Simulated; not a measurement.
# Pd2Dy, PBE: a self-consistent calculation at fixed positions

Program: an electronic-structure code (development build), plane waves with its own PAW datasets. The cell is strained, with displaced atoms. It was generated, and needn't be a real material.

## Input

Lengths are in Å, energies in eV and positions fractional. Keys for the starting density, mixing and convergence are left out.

```yaml
crystal:
  lattice:
    - [0.003506, 4.04472, -0.005824]
    - [4.049427, 0.003506, 0.006496]
    - [2.018556, 2.031205, -4.927858]
  atoms:
    - { symbol: Pd, position: [0.741202, 0.153538, 0.542915] }
    - { symbol: Pd, position: [0.207211, 0.736982, 0.472507] }
    - { symbol: Dy, position: [0.014951, 0.057669, 0.928454] }
kpoints:
  mp_grid: { grid: [5, 5, 4], shift: [0.5, 0.0, 0.0] }
magnetization:
  spin_polarized: false
scf:
  occupations: { method: fermi_dirac }
  lower_state_search: "off"
hamiltonian:
  pseudopotentials: { kind: paw }
  xc: pbe
basis:
  ecutwfc: 420
```

## Result

- Free energy: -24548.1644 eV per cell, -8182.7215 eV per atom (its zero depends on the PAW datasets)
- Energy extrapolated to zero smearing: -24547.7243 eV per cell
- Valence electrons: 56
- k-points at the start of the run: 51
- Spin: not polarised

Electrons near each atom are the smooth valence density's integral over a sphere (radii in Å: Pd 1.40, Dy 1.40). The spheres may overlap, only waves up to 11 Å⁻¹ are summed, and the values aren't ionic charges.

| Atom | Electrons |
|---|---|
| Pd 1 | 17.22 |
| Pd 2 | 17.17 |
| Dy 3 | 17.84 |

Long-wave Fourier components of the smooth valence density, as its integral over the cell times exp(-iG·r), in electrons:

| h k l | d, Å | Re | Im |
|---|---|---|---|
| 0 0 1 | 4.928 | -15.1 | 8.59 |
| 0 1 0 | 3.750 | 20.1 | -2.75 |
| 1 0 1 | 3.746 | 4.86 | 4.06 |
| 0 1 1 | 3.741 | 13.4 | 0.96 |
| 1 0 0 | 3.738 | 17.2 | -0.90 |
| 1 1 1 | 2.864 | -7.69 | -9.94 |
| 1 -1 0 | 2.859 | -8.62 | 7.05 |
| 0 1 -1 | 2.555 | -0.90 | -11.7 |
| 1 0 2 | 2.554 | 18.2 | 8.70 |
| 0 1 2 | 2.547 | 6.12 | 4.86 |
| 1 0 -1 | 2.547 | 11.8 | -5.29 |
| 1 -1 1 | 2.478 | 24.0 | 3.45 |
| 1 1 0 | 2.477 | 26.7 | 4.54 |
| 1 1 2 | 2.476 | 27.0 | 12.0 |

This state isn't known to be the ground state.
